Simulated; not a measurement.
# AgO2Fe, PBEsol with spin-orbit coupling: a self-consistent calculation at fixed positions

Program: an electronic-structure code (development build), plane waves with its own PAW datasets. The cell is strained, with displaced atoms. It was generated, and needn't be a real material.

## Input

Lengths are in Å, energies in eV and positions fractional. Keys for the starting density, mixing and convergence are left out.

```yaml
crystal:
  lattice:
    - [2.960346, 0.001111, 0.033323]
    - [-1.479211, 2.574131, -0.017252]
    - [-1.411908, 0.856279, 5.978826]
  atoms:
    - { symbol: Ag, position: [0.977975, 0.983474, 0.982551] }
    - { symbol: O, position: [0.112981, 0.894119, 0.333824] }
    - { symbol: O, position: [0.872522, 0.095079, 0.665576] }
    - { symbol: Fe, position: [0.516408, 0.513463, 0.490453], spin: 4, spin_axis: [0.99994, 0.00038, 0.01126] }
kpoints:
  mp_grid: { grid: [7, 7, 3], shift: [0.5, 0.0, 0.0] }
magnetization:
  noncollinear: true
  spin_orbit: true
scf:
  occupations: { method: fermi_dirac }
hamiltonian:
  pseudopotentials: { kind: paw_fr }
  xc: pbesol
basis:
  ecutwfc: 420
```

## Result

- Free energy: -13093.2817 eV per cell, -3273.3204 eV per atom (its zero depends on the PAW datasets)
- Energy extrapolated to zero smearing: -13093.2209 eV per cell
- Valence electrons: 47
- k-points at the start of the run: 147
- Spin: spinor wavefunctions
- Total spin moment of the cell: about (0.9, -0.4, 0.6) μB

Electrons near each atom are the smooth valence density's integral over a sphere (radii in Å: Ag 1.40, O 0.95, Fe 1.40). The spheres may overlap, only waves up to 11 Å⁻¹ are summed, and the values aren't ionic charges. The spin moments are the program's own, under a smooth weight round each atom that overlaps its neighbours', so an atom can show some of a neighbour's spin and they needn't add up to the total.

| Atom | Electrons | Spin moment (x, y, z), μB |
|---|---|---|
| Ag 1 | 18.34 | 0.00, 0.00, 0.00 |
| O 2 | 5.66 | 0.11, -0.05, 0.07 |
| O 3 | 5.69 | 0.09, -0.04, 0.06 |
| Fe 4 | 16.44 | 0.81, -0.34, 0.53 |

Long-wave Fourier components of the smooth valence density, as its integral over the cell times exp(-iG·r), in electrons:

| h k l | d, Å | Re | Im |
|---|---|---|---|
| 0 0 1 | 5.995 | -3.21 | 0.98 |
| 0 0 2 | 2.997 | 19.2 | 4.08 |
| 0 1 0 | 2.549 | 6.97 | 2.22 |
| 1 0 0 | 2.548 | 6.31 | 2.83 |
| 1 -1 -1 | 2.533 | 6.54 | 0.04 |
| 1 -1 0 | 2.480 | 22.1 | 0.20 |
| 0 1 1 | 2.475 | 21.2 | 2.04 |
| 1 0 -1 | 2.456 | 22.1 | -1.25 |
| 1 0 1 | 2.248 | 12.1 | 1.65 |
| 0 1 -1 | 2.235 | 12.5 | -1.61 |
| 1 -1 -2 | 2.209 | 12.0 | -3.07 |
| 1 -1 1 | 2.108 | -5.92 | 0.84 |
| 0 1 2 | 2.093 | -6.05 | 2.30 |
| 1 0 -2 | 2.071 | -5.64 | 0.97 |

This state isn't known to be the ground state.
